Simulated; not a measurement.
# NbCrF6, r2SCAN +U: a self-consistent calculation at fixed positions

Program: an electronic-structure code (development build), plane waves with its own PAW datasets. The cell is strained, with displaced atoms. It was generated, and needn't be a real material.

## Input

Lengths are in Å, energies in eV and positions fractional. Keys for the starting density, mixing and convergence are left out.

```yaml
crystal:
  lattice:
    - [0.065404, 5.597698, -0.027028]
    - [5.648509, 0.065404, -0.061773]
    - [2.904081, 2.85217, -4.195329]
  atoms:
    - { symbol: Nb, position: [0.012042, 0.996346, 0.989585] }
    - { symbol: Cr, position: [0.498936, 0.500854, 0.003595] }
    - { symbol: F, position: [0.251986, 0.251302, 0.992888] }
    - { symbol: F, position: [0.251157, 0.757745, 0.00058] }
    - { symbol: F, position: [0.746936, 0.755047, 0.008369] }
    - { symbol: F, position: [0.758834, 0.243562, 0.009592] }
    - { symbol: F, position: [0.222083, 0.223188, 0.56868] }
    - { symbol: F, position: [0.774348, 0.793031, 0.426536] }
kpoints:
  mp_grid: { grid: [4, 4, 4], shift: [0.0, 0.0, 0.0] }
magnetization:
  spin_polarized: true
scf:
  occupations: { method: cold, width: 0.031 }
hamiltonian:
  pseudopotentials: { kind: paw }
  xc: r2scan
  hubbard:
    projectors: all-electron-ortho-atomic
    sites:
      - { species: Cr, l: d, u_eff: 1.64 }
      - { species: Nb, l: d, u_eff: 3.36 }
basis:
  ecutwfc: 500
```

## Result

- Free energy: -12807.7341 eV per cell, -1600.9668 eV per atom (its zero depends on the PAW datasets)
- Energy extrapolated to zero smearing: -12807.7341 eV per cell
- Valence electrons: 69
- k-points at the start of the run: 36
- Spin: collinear
- Total spin moment of the cell: about 3.0 μB

Electrons near each atom are the smooth valence density's integral over a sphere (radii in Å: Nb 1.40, Cr 1.40, F 0.96). The spheres may overlap, only waves up to 11 Å⁻¹ are summed, and the values aren't ionic charges. The spin moments are the program's own, from other spheres that don't overlap.

| Atom | Electrons | Spin moment, μB |
|---|---|---|
| Nb 1 | 12.73 | -0.37 |
| Cr 2 | 13.14 | 3.14 |
| F 3 | 6.80 | -0.01 |
| F 4 | 6.86 | -0.03 |
| F 5 | 6.81 | -0.02 |
| F 6 | 6.82 | -0.02 |
| F 7 | 6.89 | 0.03 |
| F 8 | 6.84 | 0.03 |

Long-wave Fourier components of the smooth valence density, as its integral over the cell times exp(-iG·r), in electrons:

| h k l | d, Å | Re | Im |
|---|---|---|---|
| 0 1 1 | 4.717 | 1.74 | 0.91 |
| 1 0 1 | 4.660 | 2.55 | 0.12 |
| 0 1 0 | 4.621 | 1.37 | 0.11 |
| 1 0 0 | 4.620 | 0.03 | -0.69 |
| 0 0 1 | 4.150 | 33.3 | -0.31 |
| 1 1 1 | 4.021 | 31.4 | -1.01 |
| 1 -1 0 | 3.930 | 31.1 | 0.71 |
| 1 1 2 | 2.921 | 6.09 | -0.61 |
| 1 -1 -1 | 2.866 | 5.35 | -0.96 |
| 1 1 0 | 2.856 | 5.39 | -0.12 |
| 1 -1 1 | 2.841 | 5.98 | -0.19 |
| 0 2 1 | 2.823 | 4.50 | 0.37 |
| 2 0 1 | 2.798 | 4.44 | 0.76 |
| 0 1 2 | 2.506 | -8.01 | 1.40 |

This state isn't known to be the ground state.
